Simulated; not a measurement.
# Bi2Sb2O4Br2, r2SCAN: a self-consistent calculation at fixed positions

Program: an electronic-structure code (development build), plane waves with its own PAW datasets. The cell is a slab in vacuum. It was generated, and needn't be a real material.

## Input

Lengths are in Å, energies in eV and positions fractional. Keys for the starting density, mixing and convergence are left out.

```yaml
crystal:
  lattice:
    - [9.082515, 0.0, 0.0]
    - [1.886087, -5.58823, 0.0]
    - [0.0, 0.0, 20.46098325]
  atoms:
    - { symbol: Bi, position: [0.642057, 0.142423, 0.58457519] }
    - { symbol: Bi, position: [0.153482, 0.388484, 0.57499966] }
    - { symbol: Sb, position: [0.986507, 0.000404, 0.45859631] }
    - { symbol: Sb, position: [0.333071, 0.825801, 0.48976162] }
    - { symbol: O, position: [0.182432, 0.139546, 0.47528661] }
    - { symbol: O, position: [0.396105, 0.590696, 0.57248137] }
    - { symbol: O, position: [0.167506, 0.702239, 0.48848742] }
    - { symbol: O, position: [0.364201, 0.029786, 0.57669859] }
    - { symbol: Br, position: [0.777043, 0.616765, 0.5280069] }
    - { symbol: Br, position: [0.561839, 0.244645, 0.41542481] }
kpoints:
  mp_grid: { grid: [2, 3, 1], shift: [0.0, 0.5, 0.0] }
magnetization:
  spin_polarized: false
scf:
  occupations: { method: fermi_dirac }
  lower_state_search: "off"
hamiltonian:
  pseudopotentials: { kind: paw }
  xc: r2scan
efield:
  axis: 3
  dipole_correction: true
  amplitude: 0.159
basis:
  ecutwfc: 500
```

## Result

- Free energy: -45673.0521 eV per cell, -4567.3052 eV per atom (its zero depends on the PAW datasets)
- Energy extrapolated to zero smearing: -45672.9993 eV per cell
- Valence electrons: 98
- k-points at the start of the run: 4
- Spin: not polarised

Electrons near each atom are the smooth valence density's integral over a sphere (radii in Å: Bi 1.40, Sb 1.40, O 0.95, Br 1.40). The spheres may overlap, only waves up to 11 Å⁻¹ are summed, and the values aren't ionic charges.

| Atom | Electrons |
|---|---|
| Bi 1 | 12.39 |
| Bi 2 | 12.42 |
| Sb 3 | 12.90 |
| Sb 4 | 13.54 |
| O 5 | 5.68 |
| O 6 | 5.46 |
| O 7 | 5.77 |
| O 8 | 5.50 |
| Br 9 | 5.98 |
| Br 10 | 5.94 |

Long-wave Fourier components of the smooth valence density, as its integral over the cell times exp(-iG·r), in electrons:

| h k l | d, Å | Re | Im |
|---|---|---|---|
| 0 0 1 | 20.461 | -90.1 | 11.0 |
| 0 0 2 | 10.230 | 68.9 | -17.8 |
| 1 0 0 | 8.606 | -2.42 | -21.0 |
| 1 0 1 | 7.933 | 2.62 | 15.5 |
| 1 0 -1 | 7.933 | -1.14 | 25.7 |
| 0 0 3 | 6.820 | -41.5 | 18.2 |
| 1 0 2 | 6.585 | 0.52 | -9.94 |
| 1 0 -2 | 6.585 | 6.43 | -28.7 |
| 0 1 0 | 5.588 | 15.2 | -4.77 |
| 1 1 0 | 5.571 | 10.3 | 3.15 |
| 0 1 1 | 5.391 | -10.3 | -2.46 |
| 0 1 -1 | 5.391 | -18.5 | 6.66 |
| 1 1 1 | 5.375 | -13.8 | -9.38 |
| 1 1 -1 | 5.375 | -7.04 | 7.55 |

This state isn't known to be the ground state.
